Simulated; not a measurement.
# AuCrS2, r2SCAN +U: a self-consistent calculation at fixed positions

Program: an electronic-structure code (development build), plane waves with its own PAW datasets. The cell is strained, with displaced atoms. It was generated, and needn't be a real material.

## Input

Lengths are in Å, energies in eV and positions fractional. Keys for the starting density, mixing and convergence are left out.

```yaml
crystal:
  lattice:
    - [1.720237, 3.006497, -0.007765]
    - [-1.730144, 3.012217, -0.010457]
    - [-1.721311, 0.984362, 7.091528]
  atoms:
    - { symbol: Au, position: [0.756134, 0.396662, 0.507286], spin: 0.0 }
    - { symbol: Cr, position: [0.383099, 0.358477, 0.000988], spin: 3.0 }
    - { symbol: S, position: [0.959443, 0.084381, 0.810198], spin: 0.0 }
    - { symbol: S, position: [0.724827, 0.593221, 0.167561], spin: 0.0 }
kpoints:
  mp_grid: { grid: [6, 6, 3], shift: [0.0, 0.0, 0.0] }
magnetization:
  spin_polarized: true
scf:
  occupations: { method: fermi_dirac }
hamiltonian:
  pseudopotentials: { kind: paw }
  xc: r2scan
  hubbard:
    projectors: all-electron-ortho-atomic
    sites: [{ species: Cr, l: d, u_eff: 4.6 }, { species: S, l: p, u_eff: 0.0 }]
    v: [{ species: [Cr, S], l: [d, p], v: 0.83, r_cut: 2.683 }]
basis:
  ecutwfc: 500
```

## Result

- Free energy: -18358.2457 eV per cell, -4589.5614 eV per atom (its zero depends on the PAW datasets)
- Energy extrapolated to zero smearing: -18358.2453 eV per cell
- Valence electrons: 45
- k-points at the start of the run: 56
- Spin: collinear
- Total spin moment of the cell: about 3.0 μB

Electrons near each atom are the smooth valence density's integral over a sphere (radii in Å: Au 1.40, Cr 1.40, S 1.32). The spheres may overlap, only waves up to 11 Å⁻¹ are summed, and the values aren't ionic charges. The spin moments are the program's own, from other spheres that don't overlap.

| Atom | Electrons | Spin moment, μB |
|---|---|---|
| Au 1 | 17.93 | -0.02 |
| Cr 2 | 13.62 | 2.78 |
| S 3 | 5.72 | -0.09 |
| S 4 | 5.62 | -0.11 |

Long-wave Fourier components of the smooth valence density, as its integral over the cell times exp(-iG·r), in electrons:

| h k l | d, Å | Re | Im |
|---|---|---|---|
| 0 0 1 | 7.096 | 0.00 | 1.04 |
| 0 0 2 | 3.548 | 19.5 | -1.94 |
| 1 1 0 | 2.982 | 7.59 | -3.30 |
| 0 1 1 | 2.967 | 5.84 | 3.57 |
| 1 0 0 | 2.959 | -4.34 | 8.52 |
| 1 1 1 | 2.891 | -7.41 | 20.4 |
| 0 1 0 | 2.889 | -14.6 | -13.8 |
| 1 0 -1 | 2.879 | -7.47 | -18.5 |
| 1 1 -1 | 2.626 | -5.36 | 13.0 |
| 0 1 2 | 2.607 | -12.8 | -9.08 |
| 1 0 1 | 2.604 | -5.43 | -12.5 |
| 0 1 -1 | 2.456 | 0.51 | -2.58 |
| 1 1 2 | 2.450 | 2.56 | 2.65 |
| 1 0 -2 | 2.448 | -8.62 | 1.50 |

This state isn't known to be the ground state.
